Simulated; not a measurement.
# YRu2Si2, PBE: a self-consistent calculation at fixed positions

Program: an electronic-structure code (development build), plane waves with its own PAW datasets. The cell is a known structure type with other elements put in, at an estimated volume. It was generated, and needn't be a real material.

## Input

Lengths are in Å, energies in eV and positions fractional. Keys for the starting density, mixing and convergence are left out.

```yaml
crystal:
  lattice:
    - [0.0, 4.150854, 0.0]
    - [4.150854, 0.0, 0.0]
    - [2.075427, 2.075427, -4.863507]
  atoms:
    - { symbol: "Y", position: [0.0, 0.0, 0.0] }
    - { symbol: Ru, position: [0.75, 0.25, 0.5] }
    - { symbol: Ru, position: [0.25, 0.75, 0.5] }
    - { symbol: Si, position: [0.375, 0.375, 0.25] }
    - { symbol: Si, position: [0.625, 0.625, 0.75] }
kpoints:
  mp_grid: { grid: [5, 5, 4], shift: [0.0, 0.0, 0.0] }
magnetization:
  spin_polarized: false
scf:
  occupations: { method: fermi_dirac }
  lower_state_search: "off"
hamiltonian:
  pseudopotentials: { kind: paw }
  xc: pbe
basis:
  ecutwfc: 420
```

## Result

- Free energy: -16882.1613 eV per cell, -3376.4323 eV per atom (its zero depends on the PAW datasets)
- Energy extrapolated to zero smearing: -16882.1162 eV per cell
- Valence electrons: 51
- k-points at the start of the run: 33
- Spin: not polarised

Electrons near each atom are the smooth valence density's integral over a sphere (radii in Å: Y 1.40, Ru 1.40, Si 1.40). The spheres may overlap, only waves up to 11 Å⁻¹ are summed, and the values aren't ionic charges.

| Atom | Electrons |
|---|---|
| Y 1 | 8.84 |
| Ru 2 | 15.41 |
| Ru 3 | 15.41 |
| Si 4 | 3.93 |
| Si 5 | 3.93 |

Long-wave Fourier components of the smooth valence density, as its integral over the cell times exp(-iG·r), in electrons:

| h k l | d, Å | Re | Im |
|---|---|---|---|
| 0 0 1 | 4.864 | -18.3 | 0.00 |
| 0 1 0 | 3.818 | 4.06 | 0.00 |
| 0 1 1 | 3.818 | 4.05 | 0.00 |
| 1 0 0 | 3.818 | 4.06 | 0.00 |
| 1 0 1 | 3.818 | 4.05 | 0.00 |
| 1 1 1 | 2.935 | -11.8 | 0.00 |
| 1 -1 0 | 2.935 | -11.8 | 0.00 |
| 0 1 2 | 2.555 | 5.13 | 0.00 |
| 0 1 -1 | 2.555 | 5.13 | 0.00 |
| 1 0 2 | 2.555 | 5.13 | 0.00 |
| 1 0 -1 | 2.555 | 5.13 | 0.00 |
| 1 1 0 | 2.513 | 20.1 | 0.00 |
| 1 1 2 | 2.513 | 20.1 | 0.00 |
| 1 -1 1 | 2.513 | 20.1 | 0.00 |

This state isn't known to be the ground state.
